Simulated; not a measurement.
# CaB5, PBE: a self-consistent calculation at fixed positions

Program: an electronic-structure code (development build), plane waves with its own PAW datasets. The cell is a crystal's, with a point defect. It was generated, and needn't be a real material.

## Input

Lengths are in Å, energies in eV and positions fractional. Keys for the starting density, mixing and convergence are left out.

```yaml
crystal:
  lattice:
    - [3.995222, 0.189646, 0.036703]
    - [0.189646, 4.166375, -0.058519]
    - [0.036703, -0.058519, 4.291924]
  atoms:
    - { symbol: Ca, position: [0.974356, 0.999376, 1.7e-05] }
    - { symbol: B, position: [0.495706, 0.491434, 0.219829] }
    - { symbol: B, position: [0.193086, 0.495381, 0.498768] }
    - { symbol: B, position: [0.812784, 0.507977, 0.502029] }
    - { symbol: B, position: [0.502984, 0.182063, 0.479257] }
    - { symbol: B, position: [0.510376, 0.785324, 0.485673] }
kpoints:
  mp_grid: { grid: [5, 4, 4], shift: [0.5, 0.5, 0.0] }
magnetization:
  spin_polarized: false
scf:
  occupations: { method: fermi_dirac }
  lower_state_search: "off"
hamiltonian:
  pseudopotentials: { kind: paw }
  xc: pbe
basis:
  ecutwfc: 420
```

## Result

- Free energy: -2595.0285 eV per cell, -432.5048 eV per atom (its zero depends on the PAW datasets)
- Energy extrapolated to zero smearing: -2594.9905 eV per cell
- Valence electrons: 25
- k-points at the start of the run: 40
- Spin: not polarised

Electrons near each atom are the smooth valence density's integral over a sphere (radii in Å: Ca 1.40, B 1.15). The spheres may overlap, only waves up to 11 Å⁻¹ are summed, and the values aren't ionic charges.

| Atom | Electrons |
|---|---|
| Ca 1 | 8.38 |
| B 2 | 3.28 |
| B 3 | 3.51 |
| B 4 | 3.52 |
| B 5 | 3.28 |
| B 6 | 3.53 |

Long-wave Fourier components of the smooth valence density, as its integral over the cell times exp(-iG·r), in electrons:

| h k l | d, Å | Re | Im |
|---|---|---|---|
| 0 0 1 | 4.290 | -0.87 | -2.50 |
| 0 1 0 | 4.151 | 2.26 | 0.11 |
| 1 0 0 | 3.982 | 2.34 | 1.21 |
| 0 1 -1 | 3.027 | 7.48 | -1.45 |
| 1 1 0 | 3.018 | 4.61 | 0.99 |
| 1 0 1 | 2.948 | 6.81 | 2.45 |
| 0 1 1 | 2.941 | 7.00 | 1.04 |
| 1 0 -1 | 2.890 | 6.76 | -0.84 |
| 1 -1 0 | 2.749 | 4.72 | 0.93 |
| 1 1 -1 | 2.475 | 6.27 | 1.73 |
| 1 1 1 | 2.461 | 6.51 | -0.02 |
| 1 -1 1 | 2.350 | 5.58 | -0.08 |
| 1 -1 -1 | 2.281 | 5.31 | 1.11 |
| 0 0 2 | 2.145 | 6.07 | 0.29 |

This state isn't known to be the ground state.
